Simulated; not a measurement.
# Au4Sb8, r2SCAN: a self-consistent calculation at fixed positions

Program: an electronic-structure code (development build), plane waves with its own PAW datasets. The cell is a known structure type with other elements put in, at an estimated volume. It was generated, and needn't be a real material.

## Input

Lengths are in Å, energies in eV and positions fractional. Keys for the starting density, mixing and convergence are left out.

```yaml
crystal:
  lattice:
    - [6.6865, 0.0, 0.0]
    - [0.0, 6.6865, 0.0]
    - [0.0, 0.0, 6.6865]
  atoms:
    - { symbol: Au, position: [0.0, 0.0, 0.0] }
    - { symbol: Au, position: [0.5, 0.0, 0.5] }
    - { symbol: Au, position: [0.5, 0.5, 0.0] }
    - { symbol: Au, position: [0.0, 0.5, 0.5] }
    - { symbol: Sb, position: [0.371, 0.371, 0.371] }
    - { symbol: Sb, position: [0.129, 0.629, 0.871] }
    - { symbol: Sb, position: [0.871, 0.129, 0.629] }
    - { symbol: Sb, position: [0.629, 0.871, 0.129] }
    - { symbol: Sb, position: [0.629, 0.629, 0.629] }
    - { symbol: Sb, position: [0.871, 0.371, 0.129] }
    - { symbol: Sb, position: [0.129, 0.871, 0.371] }
    - { symbol: Sb, position: [0.371, 0.129, 0.871] }
kpoints:
  mp_grid: { grid: [3, 3, 3], shift: [0.0, 0.0, 0.0] }
magnetization:
  spin_polarized: false
scf:
  occupations: { method: fermi_dirac }
  lower_state_search: "off"
hamiltonian:
  pseudopotentials: { kind: paw }
  xc: r2scan
basis:
  ecutwfc: 500
```

## Result

- Free energy: -104647.5608 eV per cell, -8720.6301 eV per atom (its zero depends on the PAW datasets)
- Energy extrapolated to zero smearing: -104647.4899 eV per cell
- Valence electrons: 196
- k-points at the start of the run: 4
- Spin: not polarised

Electrons near each atom are the smooth valence density's integral over a sphere (radii in Å: Au 1.40, Sb 1.40). The spheres may overlap, only waves up to 11 Å⁻¹ are summed, and the values aren't ionic charges.

| Atom | Electrons |
|---|---|
| Au 1 | 18.00 |
| Au 2 | 18.00 |
| Au 3 | 18.00 |
| Au 4 | 18.00 |
| Sb 5 | 13.07 |
| Sb 6 | 13.07 |
| Sb 7 | 13.07 |
| Sb 8 | 13.07 |
| Sb 9 | 13.07 |
| Sb 10 | 13.07 |
| Sb 11 | 13.07 |
| Sb 12 | 13.07 |

Long-wave Fourier components of the smooth valence density, as its integral over the cell times exp(-iG·r), in electrons:

| h k l | d, Å | Re | Im |
|---|---|---|---|
| 1 1 1 | 3.861 | 28.4 | 0.00 |
| 1 1 -1 | 3.861 | 28.4 | 0.00 |
| 1 -1 1 | 3.861 | 28.4 | 0.00 |
| 1 -1 -1 | 3.861 | 28.4 | 0.00 |
| 0 0 2 | 3.343 | 47.3 | 0.00 |
| 0 2 0 | 3.343 | 47.3 | 0.00 |
| 2 0 0 | 3.343 | 47.3 | 0.00 |
| 0 2 1 | 2.990 | 51.1 | 0.00 |
| 0 2 -1 | 2.990 | -51.1 | 0.00 |
| 1 0 2 | 2.990 | 51.1 | 0.00 |
| 1 0 -2 | 2.990 | -51.1 | 0.00 |
| 2 1 0 | 2.990 | 51.1 | 0.00 |
| 2 -1 0 | 2.990 | -51.1 | 0.00 |
| 1 1 2 | 2.730 | -32.5 | 0.00 |

This state isn't known to be the ground state.
